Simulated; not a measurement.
# K2H6B6, a composed functional: a self-consistent calculation at fixed positions

Program: an electronic-structure code (development build), plane waves with its own PAW datasets. The cell is a known structure type with other elements put in, at an estimated volume. It was generated, and needn't be a real material.

## Input

Lengths are in Å, energies in eV and positions fractional. Keys for the starting density, mixing and convergence are left out.

```yaml
crystal:
  lattice:
    - [0.0, 4.524414, 4.524414]
    - [4.524414, 0.0, 4.524414]
    - [4.524414, 4.524414, 0.0]
  atoms:
    - { symbol: K, position: [0.25, 0.25, 0.25] }
    - { symbol: K, position: [0.75, 0.75, 0.75] }
    - { symbol: H, position: [0.7565, 0.2435, 0.2435] }
    - { symbol: H, position: [0.2435, 0.7565, 0.2435] }
    - { symbol: H, position: [0.2435, 0.7565, 0.7565] }
    - { symbol: H, position: [0.7565, 0.2435, 0.7565] }
    - { symbol: H, position: [0.2435, 0.2435, 0.7565] }
    - { symbol: H, position: [0.7565, 0.7565, 0.2435] }
    - { symbol: B, position: [0.8726, 0.1274, 0.1274] }
    - { symbol: B, position: [0.1274, 0.8726, 0.1274] }
    - { symbol: B, position: [0.1274, 0.8726, 0.8726] }
    - { symbol: B, position: [0.8726, 0.1274, 0.8726] }
    - { symbol: B, position: [0.1274, 0.1274, 0.8726] }
    - { symbol: B, position: [0.8726, 0.8726, 0.1274] }
kpoints:
  mp_grid: { grid: [4, 4, 4], shift: [0.0, 0.0, 0.0] }
magnetization:
  spin_polarized: false
scf:
  occupations: { method: cold, width: 0.0335 }
  lower_state_search: "off"
hamiltonian:
  pseudopotentials: { kind: paw }
  xc: { exchange: slater, correlation: lyp }
basis:
  ecutwfc: 420
```

## Result

- Free energy: -3917.8677 eV per cell, -279.8477 eV per atom (its zero depends on the PAW datasets)
- Energy extrapolated to zero smearing: -3917.8677 eV per cell
- Valence electrons: 42
- k-points at the start of the run: 8
- Spin: not polarised

Electrons near each atom are the smooth valence density's integral over a sphere (radii in Å: K 1.40, H 0.66, B 1.15). The spheres may overlap, only waves up to 11 Å⁻¹ are summed, and the values aren't ionic charges.

| Atom | Electrons |
|---|---|
| K 1 | 7.77 |
| K 2 | 7.77 |
| H 3 | 0.88 |
| H 4 | 0.88 |
| H 5 | 0.88 |
| H 6 | 0.88 |
| H 7 | 0.88 |
| H 8 | 0.88 |
| B 9 | 4.12 |
| B 10 | 4.12 |
| B 11 | 4.12 |
| B 12 | 4.12 |
| B 13 | 4.12 |
| B 14 | 4.12 |

Long-wave Fourier components of the smooth valence density, as its integral over the cell times exp(-iG·r), in electrons:

| h k l | d, Å | Re | Im |
|---|---|---|---|
| 0 0 1 | 5.224 | 10.2 | 0.00 |
| 0 1 0 | 5.224 | 10.2 | 0.00 |
| 1 0 0 | 5.224 | 10.2 | 0.00 |
| 1 1 1 | 5.224 | 10.2 | 0.00 |
| 0 1 1 | 4.524 | -2.79 | 0.00 |
| 1 0 1 | 4.524 | -2.79 | 0.00 |
| 1 1 0 | 4.524 | -2.79 | 0.00 |
| 0 1 -1 | 3.199 | 12.1 | 0.00 |
| 1 0 -1 | 3.199 | 12.1 | 0.00 |
| 1 1 2 | 3.199 | 12.1 | 0.00 |
| 1 -1 0 | 3.199 | 12.1 | 0.00 |
| 1 2 1 | 3.199 | 12.1 | 0.00 |
| 2 1 1 | 3.199 | 12.1 | 0.00 |
| 0 1 2 | 2.728 | 1.54 | 0.00 |

This state isn't known to be the ground state.
